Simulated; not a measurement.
# Sr2Pd2As2, PBE: a self-consistent calculation at fixed positions

Program: an electronic-structure code (development build), plane waves with its own PAW datasets. The cell is a known structure type with other elements put in, then strained and with its atoms displaced. It was generated, and needn't be a real material.

## Input

Lengths are in Å, energies in eV and positions fractional. Keys for the starting density, mixing and convergence are left out.

```yaml
crystal:
  lattice:
    - [4.294392, -0.006431, -0.011861]
    - [-2.152765, 3.726953, 0.001621]
    - [-0.021713, -0.00911, 7.913705]
  atoms:
    - { symbol: Sr, position: [0.998495, 0.998448, 0.988003] }
    - { symbol: Sr, position: [0.975121, 0.987818, 0.495073] }
    - { symbol: Pd, position: [0.325978, 0.664973, 0.745914] }
    - { symbol: Pd, position: [0.655616, 0.322126, 0.253382] }
    - { symbol: As, position: [0.342867, 0.670802, 0.248469] }
    - { symbol: As, position: [0.679593, 0.329364, 0.747324] }
kpoints:
  mp_grid: { grid: [5, 5, 3], shift: [0.5, 0.0, 0.5] }
magnetization:
  spin_polarized: false
scf:
  occupations: { method: fermi_dirac, width: 0.0306 }
  lower_state_search: "off"
hamiltonian:
  pseudopotentials: { kind: paw }
  xc: pbe
basis:
  ecutwfc: 420
```

## Result

- Free energy: -30751.4167 eV per cell, -5125.2361 eV per atom (its zero depends on the PAW datasets)
- Energy extrapolated to zero smearing: -30751.4057 eV per cell
- Valence electrons: 86
- k-points at the start of the run: 38
- Spin: not polarised

Electrons near each atom are the smooth valence density's integral over a sphere (radii in Å: Sr 1.40, Pd 1.40, As 1.40). The spheres may overlap, only waves up to 11 Å⁻¹ are summed, and the values aren't ionic charges.

| Atom | Electrons |
|---|---|
| Sr 1 | 8.14 |
| Sr 2 | 8.15 |
| Pd 3 | 17.48 |
| Pd 4 | 17.46 |
| As 5 | 14.30 |
| As 6 | 14.33 |

Long-wave Fourier components of the smooth valence density, as its integral over the cell times exp(-iG·r), in electrons:

| h k l | d, Å | Re | Im |
|---|---|---|---|
| 0 0 1 | 7.914 | -0.92 | 0.38 |
| 0 0 2 | 3.957 | -39.0 | 0.57 |
| 1 -1 0 | 3.725 | -14.4 | 1.07 |
| 0 1 0 | 3.724 | -12.1 | -0.02 |
| 1 0 0 | 3.715 | -13.4 | 0.96 |
| 1 -1 -1 | 3.375 | 3.76 | 1.21 |
| 0 1 -1 | 3.372 | 3.59 | 0.55 |
| 1 0 -1 | 3.371 | -2.59 | -3.80 |
| 0 1 1 | 3.366 | -2.95 | -0.82 |
| 1 -1 1 | 3.366 | -3.02 | -1.66 |
| 1 0 1 | 3.356 | 3.31 | 1.88 |
| 1 -1 -2 | 2.717 | 28.3 | -1.38 |
| 1 0 -2 | 2.716 | 28.8 | -0.43 |
| 0 1 -2 | 2.715 | 26.4 | -0.42 |

This state isn't known to be the ground state.
